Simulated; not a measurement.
# Si2Ag2Sr, PBE: a self-consistent calculation at fixed positions

Program: an electronic-structure code (development build), plane waves with its own PAW datasets. The cell matches entry 7209362 of the Crystallography Open Database, at 1.039 times its volume per atom.

## Input

Lengths are in Å, energies in eV and positions fractional. Keys for the starting density, mixing and convergence are left out.

```yaml
crystal:
  lattice:
    - [0.0, 4.436317, 0.0]
    - [4.436317, 0.0, 0.0]
    - [2.218158, 2.218158, -5.307374]
  atoms:
    - { symbol: Si, position: [0.389, 0.389, 0.222] }
    - { symbol: Si, position: [0.611, 0.611, 0.778] }
    - { symbol: Ag, position: [0.75, 0.25, 0.5] }
    - { symbol: Ag, position: [0.25, 0.75, 0.5] }
    - { symbol: Sr, position: [0.0, 0.0, 0.0] }
kpoints:
  mp_grid: { grid: [5, 5, 4], shift: [0.5, 0.5, 0.5] }
magnetization:
  spin_polarized: false
scf:
  occupations: { method: fermi_dirac }
  lower_state_search: "off"
hamiltonian:
  pseudopotentials: { kind: paw }
  xc: pbe
basis:
  ecutwfc: 420
```

## Result

- Free energy: -19998.4733 eV per cell, -3999.6947 eV per atom (its zero depends on the PAW datasets)
- Energy extrapolated to zero smearing: -19998.4410 eV per cell
- Valence electrons: 56
- k-points at the start of the run: 30
- Spin: not polarised

Electrons near each atom are the smooth valence density's integral over a sphere (radii in Å: Si 1.40, Ag 1.40, Sr 1.40). The spheres may overlap, only waves up to 11 Å⁻¹ are summed, and the values aren't ionic charges.

| Atom | Electrons |
|---|---|
| Si 1 | 3.32 |
| Si 2 | 3.32 |
| Ag 3 | 18.13 |
| Ag 4 | 18.13 |
| Sr 5 | 8.05 |

Long-wave Fourier components of the smooth valence density, as its integral over the cell times exp(-iG·r), in electrons:

| h k l | d, Å | Re | Im |
|---|---|---|---|
| 0 0 1 | 5.307 | -24.5 | 0.00 |
| 0 1 0 | 4.093 | 3.12 | 0.00 |
| 0 1 1 | 4.093 | 3.11 | 0.00 |
| 1 0 0 | 4.093 | 3.12 | 0.00 |
| 1 0 1 | 4.093 | 3.11 | 0.00 |
| 1 1 1 | 3.137 | -18.8 | 0.00 |
| 1 -1 0 | 3.137 | -18.8 | 0.00 |
| 0 1 2 | 2.766 | 4.92 | 0.00 |
| 0 1 -1 | 2.766 | 4.91 | 0.00 |
| 1 0 2 | 2.766 | 4.92 | 0.00 |
| 1 0 -1 | 2.766 | 4.91 | 0.00 |
| 1 1 0 | 2.700 | 27.5 | 0.00 |
| 1 1 2 | 2.700 | 27.5 | 0.00 |
| 1 -1 1 | 2.700 | 27.5 | 0.00 |

This state isn't known to be the ground state.
